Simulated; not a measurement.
# SnLuPd2Y2Sb2Pt2, r2SCAN: a self-consistent calculation at fixed positions

Program: an electronic-structure code (development build), plane waves with its own PAW datasets. The cell is a stack of two films. It was generated, and needn't be a real material.

## Input

Lengths are in Å, energies in eV and positions fractional. Keys for the starting density, mixing and convergence are left out.

```yaml
crystal:
  lattice:
    - [4.711719, -0.003379, -0.01383]
    - [2.352934, 4.070557, -0.019821]
    - [-0.03435, -0.037011, 11.723334]
  atoms:
    - { symbol: Sn, position: [0.689174, 0.206425, 0.052105] }
    - { symbol: Lu, position: [0.35791, 0.888859, 0.214599] }
    - { symbol: Pd, position: [0.668767, 0.244976, 0.301337] }
    - { symbol: Pd, position: [0.018498, 0.537752, 0.121453] }
    - { symbol: "Y", position: [0.025514, 0.72841, 0.593611] }
    - { symbol: "Y", position: [0.358218, 0.021, 0.925053] }
    - { symbol: Sb, position: [0.378173, 0.041615, 0.442813] }
    - { symbol: Sb, position: [0.676902, 0.370271, 0.756031] }
    - { symbol: Pt, position: [0.680136, 0.380679, 0.526119] }
    - { symbol: Pt, position: [0.013233, 0.737897, 0.831435] }
kpoints:
  mp_grid: { grid: [5, 5, 2], shift: [0.0, 0.5, 0.0] }
magnetization:
  spin_polarized: false
scf:
  occupations: { method: fermi_dirac }
  lower_state_search: "off"
hamiltonian:
  pseudopotentials: { kind: paw }
  xc: r2scan
basis:
  ecutwfc: 500
```

## Result

- Free energy: -80553.1524 eV per cell, -8055.3152 eV per atom (its zero depends on the PAW datasets)
- Energy extrapolated to zero smearing: -80553.0953 eV per cell
- Valence electrons: 163
- k-points at the start of the run: 26
- Spin: not polarised

Electrons near each atom are the smooth valence density's integral over a sphere (radii in Å: Sn 1.40, Lu 1.40, Pd 1.40, Y 1.40, Sb 1.40, Pt 1.40). The spheres may overlap, only waves up to 11 Å⁻¹ are summed, and the values aren't ionic charges.

| Atom | Electrons |
|---|---|
| Sn 1 | 12.48 |
| Lu 2 | 22.93 |
| Pd 3 | 17.35 |
| Pd 4 | 17.31 |
| Y 5 | 8.97 |
| Y 6 | 9.01 |
| Sb 7 | 13.27 |
| Sb 8 | 13.17 |
| Pt 9 | 17.16 |
| Pt 10 | 17.10 |

Long-wave Fourier components of the smooth valence density, as its integral over the cell times exp(-iG·r), in electrons:

| h k l | d, Å | Re | Im |
|---|---|---|---|
| 0 0 1 | 11.723 | 4.18 | -18.8 |
| 0 0 2 | 5.862 | -10.6 | -6.40 |
| 1 0 0 | 4.081 | -11.6 | 11.5 |
| 1 1 0 | 4.076 | 15.9 | 0.78 |
| 0 1 0 | 4.072 | 2.77 | -8.35 |
| 0 0 3 | 3.908 | -33.2 | 3.72 |
| 1 1 -1 | 3.860 | 5.08 | 0.66 |
| 1 0 -1 | 3.856 | 27.3 | -28.7 |
| 0 1 -1 | 3.854 | 10.1 | 29.1 |
| 1 0 1 | 3.852 | 3.85 | 11.9 |
| 1 1 1 | 3.840 | -31.0 | 17.3 |
| 0 1 1 | 3.839 | -6.43 | -5.67 |
| 1 1 -2 | 3.359 | -7.83 | 2.57 |
| 0 1 -2 | 3.354 | -8.24 | -32.6 |

This state isn't known to be the ground state.
